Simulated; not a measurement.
# K2Cd3, PBE0: a self-consistent calculation at fixed positions

Program: an electronic-structure code (development build), plane waves with its own PAW datasets. The system is an isolated atom, molecule or cluster in a periodic box.

## Input

Lengths are in Å, energies in eV and positions fractional. Keys for the starting density, mixing and convergence are left out.

```yaml
crystal:
  lattice:
    - [13.651772, 0.0, 0.0]
    - [0.0, 13.871336, 0.0]
    - [0.0, 0.0, 13.71827]
  atoms:
    - { symbol: K, position: [0.44355225, 0.516488907, 0.492416227] }
    - { symbol: Cd, position: [0.531562845, 0.631788032, 0.627679579] }
    - { symbol: Cd, position: [0.374133978, 0.428548109, 0.372320421] }
    - { symbol: Cd, position: [0.609994056, 0.509004052, 0.399669022] }
    - { symbol: K, position: [0.625866022, 0.368211968, 0.527166035] }
kpoints:
  mp_grid: { grid: [1, 1, 1], shift: [0, 0, 0] }
magnetization:
  spin_polarized: false
scf:
  occupations: { method: fermi_dirac }
hamiltonian:
  pseudopotentials: { kind: paw }
  xc: pbe0
basis:
  ecutwfc: 420
```

## Result

- Free energy: -27842.0130 eV per cell, -5568.4026 eV per atom (its zero depends on the PAW datasets)
- Valence electrons: 78
- k-points at the start of the run: 1
- Spin: not polarised

Electrons near each atom are the smooth valence density's integral over a sphere (radii in Å: K 1.40, Cd 1.40). The spheres may overlap, only waves up to 11 Å⁻¹ are summed, and the values aren't ionic charges.

| Atom | Electrons |
|---|---|
| K 1 | 8.23 |
| Cd 2 | 18.66 |
| Cd 3 | 18.81 |
| Cd 4 | 18.78 |
| K 5 | 7.89 |

Long-wave Fourier components of the smooth valence density, as its integral over the cell times exp(-iG·r), in electrons:

| h k l | d, Å | Re | Im |
|---|---|---|---|
| 0 1 0 | 13.871 | -64.9 | 1.65 |
| 0 0 1 | 13.718 | -60.0 | -10.5 |
| 1 0 0 | 13.652 | -62.2 | 5.49 |
| 0 1 1 | 9.754 | 35.7 | 14.1 |
| 0 1 -1 | 9.754 | 64.6 | -13.7 |
| 1 1 0 | 9.730 | 46.3 | -9.11 |
| 1 -1 0 | 9.730 | 56.2 | 1.66 |
| 1 0 1 | 9.677 | 41.3 | -1.59 |
| 1 0 -1 | 9.677 | 54.2 | -10.2 |
| 1 1 1 | 7.936 | -20.6 | 2.40 |
| 1 1 -1 | 7.936 | -54.3 | 11.6 |
| 1 -1 1 | 7.936 | -50.3 | -9.89 |
| 1 -1 -1 | 7.936 | -33.5 | 12.6 |
| 0 2 0 | 6.936 | 35.3 | 0.17 |

This state isn't known to be the ground state.
